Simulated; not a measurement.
# Te6Nb3, a composed functional: a self-consistent calculation at fixed positions

Program: an electronic-structure code (development build), plane waves with its own PAW datasets. The cell is strained, with displaced atoms. It was generated, and needn't be a real material.

## Input

Lengths are in Å, energies in eV and positions fractional. Keys for the starting density, mixing and convergence are left out.

```yaml
crystal:
  lattice:
    - [-0.028822, 3.593178, -0.116556]
    - [3.159331, -2.034941, 6.704239]
    - [6.807919, 0.161627, -6.722279]
  atoms:
    - { symbol: Te, position: [0.299153, 0.603144, 0.38391] }
    - { symbol: Te, position: [0.707799, 0.401442, 0.640667] }
    - { symbol: Te, position: [0.906064, 0.965073, 0.678114] }
    - { symbol: Te, position: [0.012696, 0.011666, 0.283828] }
    - { symbol: Te, position: [0.576963, 0.29627, 0.007186] }
    - { symbol: Te, position: [0.303094, 0.701886, 0.01067] }
    - { symbol: Nb, position: [0.582301, 0.249785, 0.287113] }
    - { symbol: Nb, position: [0.302058, 0.714924, 0.713329] }
    - { symbol: Nb, position: [0.990193, 0.017581, 0.992898] }
kpoints:
  mp_grid: { grid: [4, 2, 1], shift: [0, 0, 0] }
magnetization:
  spin_polarized: false
scf:
  occupations: { method: fermi_dirac, width: 0.0198 }
hamiltonian:
  pseudopotentials: { kind: paw }
  xc: { preset: r2scan0, exx: 0.336 }
basis:
  ecutwfc: 500
```

## Result

The hybrid ran on the mesh above. Its free energy and density were then corrected to a 5×3×2 mesh, by adding the change that an r2SCAN run showed between the two meshes.

- Free energy: -55657.6757 eV per cell, -6184.1862 eV per atom (its zero depends on the PAW datasets)
- Valence electrons: 135
- k-points at the start of the run: 6
- Spin: not polarised

Electrons near each atom are the smooth valence density's integral over a sphere (radii in Å: Te 1.40, Nb 1.40). The spheres may overlap, only waves up to 11 Å⁻¹ are summed, and the values aren't ionic charges.

| Atom | Electrons |
|---|---|
| Te 1 | 14.05 |
| Te 2 | 14.14 |
| Te 3 | 14.27 |
| Te 4 | 14.50 |
| Te 5 | 14.29 |
| Te 6 | 14.10 |
| Nb 7 | 11.43 |
| Nb 8 | 11.28 |
| Nb 9 | 11.31 |

Long-wave Fourier components of the smooth valence density, as its integral over the cell times exp(-iG·r), in electrons:

| h k l | d, Å | Re | Im |
|---|---|---|---|
| 0 0 1 | 9.028 | 5.98 | -0.68 |
| 0 1 0 | 6.930 | 5.55 | 0.80 |
| 0 1 -1 | 6.659 | 22.9 | 0.67 |
| 0 1 1 | 4.787 | -2.18 | -6.81 |
| 0 1 -2 | 4.526 | -10.7 | 2.18 |
| 0 0 2 | 4.514 | -2.92 | -6.30 |
| 0 2 -1 | 3.664 | -0.16 | -2.89 |
| 1 -1 0 | 3.522 | -0.14 | -1.74 |
| 0 2 0 | 3.465 | 1.57 | -2.59 |
| 1 0 0 | 3.426 | -0.99 | -3.01 |
| 1 -1 1 | 3.394 | -1.77 | -8.46 |
| 0 2 -2 | 3.330 | -34.0 | -1.81 |
| 0 1 2 | 3.316 | -14.6 | -1.12 |
| 1 0 -1 | 3.279 | 5.30 | -7.55 |

This state isn't known to be the ground state.
